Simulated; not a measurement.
# SnMn3N, PBE: a self-consistent calculation at fixed positions

Program: an electronic-structure code (development build), plane waves with its own PAW datasets. The cell is strained, with displaced atoms. It was generated, and needn't be a real material.

## Input

Lengths are in Å, energies in eV and positions fractional. Keys for the starting density, mixing and convergence are left out.

```yaml
crystal:
  lattice:
    - [4.106863, 0.011977, -0.011573]
    - [0.011977, 4.09601, -0.017892]
    - [-0.011573, -0.017892, 4.095486]
  atoms:
    - { symbol: Sn, position: [0.007132, 0.01696, 0.987269] }
    - { symbol: Mn, position: [0.005329, 0.516892, 0.495342] }
    - { symbol: Mn, position: [0.476671, 0.986107, 0.485623] }
    - { symbol: Mn, position: [0.492658, 0.50483, 0.006502] }
    - { symbol: "N", position: [0.47591, 0.496145, 0.489283] }
kpoints:
  mp_grid: { grid: [5, 5, 5], shift: [0.5, 0.0, 0.0] }
magnetization:
  spin_polarized: false
scf:
  occupations: { method: fermi_dirac }
  lower_state_search: "off"
hamiltonian:
  pseudopotentials: { kind: paw }
  xc: pbe
basis:
  ecutwfc: 420
```

## Result

- Free energy: -18103.9744 eV per cell, -3620.7949 eV per atom (its zero depends on the PAW datasets)
- Energy extrapolated to zero smearing: -18103.8244 eV per cell
- Valence electrons: 64
- k-points at the start of the run: 63
- Spin: not polarised

Electrons near each atom are the smooth valence density's integral over a sphere (radii in Å: Sn 1.40, Mn 1.40, N 1.02). The spheres may overlap, only waves up to 11 Å⁻¹ are summed, and the values aren't ionic charges.

| Atom | Electrons |
|---|---|
| Sn 1 | 12.30 |
| Mn 2 | 14.68 |
| Mn 3 | 14.66 |
| Mn 4 | 14.65 |
| N 5 | 4.95 |

Long-wave Fourier components of the smooth valence density, as its integral over the cell times exp(-iG·r), in electrons:

| h k l | d, Å | Re | Im |
|---|---|---|---|
| 1 0 0 | 4.107 | -5.78 | -3.84 |
| 0 1 0 | 4.096 | -5.98 | 1.56 |
| 0 0 1 | 4.095 | -5.93 | -1.42 |
| 0 1 -1 | 2.909 | 0.66 | -3.09 |
| 1 1 0 | 2.909 | 1.14 | -1.41 |
| 1 0 -1 | 2.908 | 0.86 | -0.38 |
| 1 0 1 | 2.892 | 0.51 | 3.41 |
| 1 -1 0 | 2.892 | 0.85 | 0.34 |
| 0 1 1 | 2.884 | 1.01 | -1.78 |
| 1 1 -1 | 2.383 | 29.8 | -1.49 |
| 1 -1 1 | 2.365 | 29.8 | 2.88 |
| 1 1 1 | 2.360 | 29.5 | 0.50 |
| 1 -1 -1 | 2.360 | 29.9 | 0.85 |
| 2 0 0 | 2.053 | 30.1 | 2.54 |

This state isn't known to be the ground state.
